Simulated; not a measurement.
# Hg6S3RuCl4, r2SCAN: a self-consistent calculation at fixed positions

Program: an electronic-structure code (development build), plane waves with its own PAW datasets. The cell is a crystal's, with a point defect. It was generated, and needn't be a real material.

## Input

Lengths are in Å, energies in eV and positions fractional. Keys for the starting density, mixing and convergence are left out.

```yaml
crystal:
  lattice:
    - [-4.412105, 4.566776, 4.738987]
    - [4.124484, -4.596132, 4.480722]
    - [4.526488, 4.710515, -4.768344]
  atoms:
    - { symbol: Hg, position: [0.247126, 0.559353, 0.303578] }
    - { symbol: Hg, position: [0.752355, 0.94696, 0.192461] }
    - { symbol: Hg, position: [0.306359, 0.249856, 0.549152] }
    - { symbol: Hg, position: [0.196209, 0.747291, 0.946885] }
    - { symbol: Hg, position: [0.54781, 0.305304, 0.251073] }
    - { symbol: Hg, position: [0.94238, 0.192672, 0.73742] }
    - { symbol: S, position: [0.54436, 0.538377, 0.543041] }
    - { symbol: S, position: [0.507638, 0.996852, 0.95512] }
    - { symbol: S, position: [0.959939, 0.508211, 0.002277] }
    - { symbol: Ru, position: [0.999334, 0.961208, 0.50167] }
    - { symbol: Cl, position: [0.01429, 0.016536, 0.011003] }
    - { symbol: Cl, position: [0.497512, 3.0e-06, 0.479682] }
    - { symbol: Cl, position: [0.483689, 0.499864, 0.0021] }
    - { symbol: Cl, position: [0.005845, 0.48165, 0.508797] }
kpoints:
  mp_grid: { grid: [3, 3, 3], shift: [0.0, 0.0, 0.0] }
magnetization:
  spin_polarized: false
scf:
  occupations: { method: fermi_dirac }
  lower_state_search: "off"
hamiltonian:
  pseudopotentials: { kind: paw }
  xc: r2scan
basis:
  ecutwfc: 500
```

## Result

- Free energy: -95910.2997 eV per cell, -6850.7357 eV per atom (its zero depends on the PAW datasets)
- Energy extrapolated to zero smearing: -95910.1168 eV per cell
- Valence electrons: 182
- k-points at the start of the run: 14
- Spin: not polarised

Electrons near each atom are the smooth valence density's integral over a sphere (radii in Å: Hg 1.40, S 1.32, Ru 1.40, Cl 1.28). The spheres may overlap, only waves up to 11 Å⁻¹ are summed, and the values aren't ionic charges.

| Atom | Electrons |
|---|---|
| Hg 1 | 18.45 |
| Hg 2 | 18.59 |
| Hg 3 | 18.60 |
| Hg 4 | 18.47 |
| Hg 5 | 18.60 |
| Hg 6 | 18.77 |
| S 7 | 5.30 |
| S 8 | 5.24 |
| S 9 | 5.26 |
| Ru 10 | 15.04 |
| Cl 11 | 6.16 |
| Cl 12 | 6.18 |
| Cl 13 | 6.16 |
| Cl 14 | 6.16 |

Long-wave Fourier components of the smooth valence density, as its integral over the cell times exp(-iG·r), in electrons:

| h k l | d, Å | Re | Im |
|---|---|---|---|
| 0 1 -1 | 6.550 | -9.28 | 20.2 |
| 1 0 0 | 6.517 | 9.13 | -20.5 |
| 1 0 -1 | 6.510 | -8.18 | -20.3 |
| 0 0 1 | 6.401 | -10.3 | -20.3 |
| 1 -1 0 | 6.242 | 8.92 | 18.2 |
| 0 1 0 | 6.105 | 9.05 | -17.4 |
| 1 -1 1 | 4.637 | -28.9 | 1.25 |
| 1 1 -1 | 4.603 | -29.1 | -0.98 |
| 1 -1 -1 | 4.318 | -26.8 | 2.09 |
| 1 1 -2 | 3.831 | -9.46 | -30.6 |
| 0 1 -2 | 3.818 | 26.7 | 35.8 |
| 2 0 -1 | 3.783 | 7.82 | -35.1 |
| 2 -1 0 | 3.737 | -11.6 | 35.1 |
| 1 0 1 | 3.719 | 7.51 | 34.6 |

This state isn't known to be the ground state.
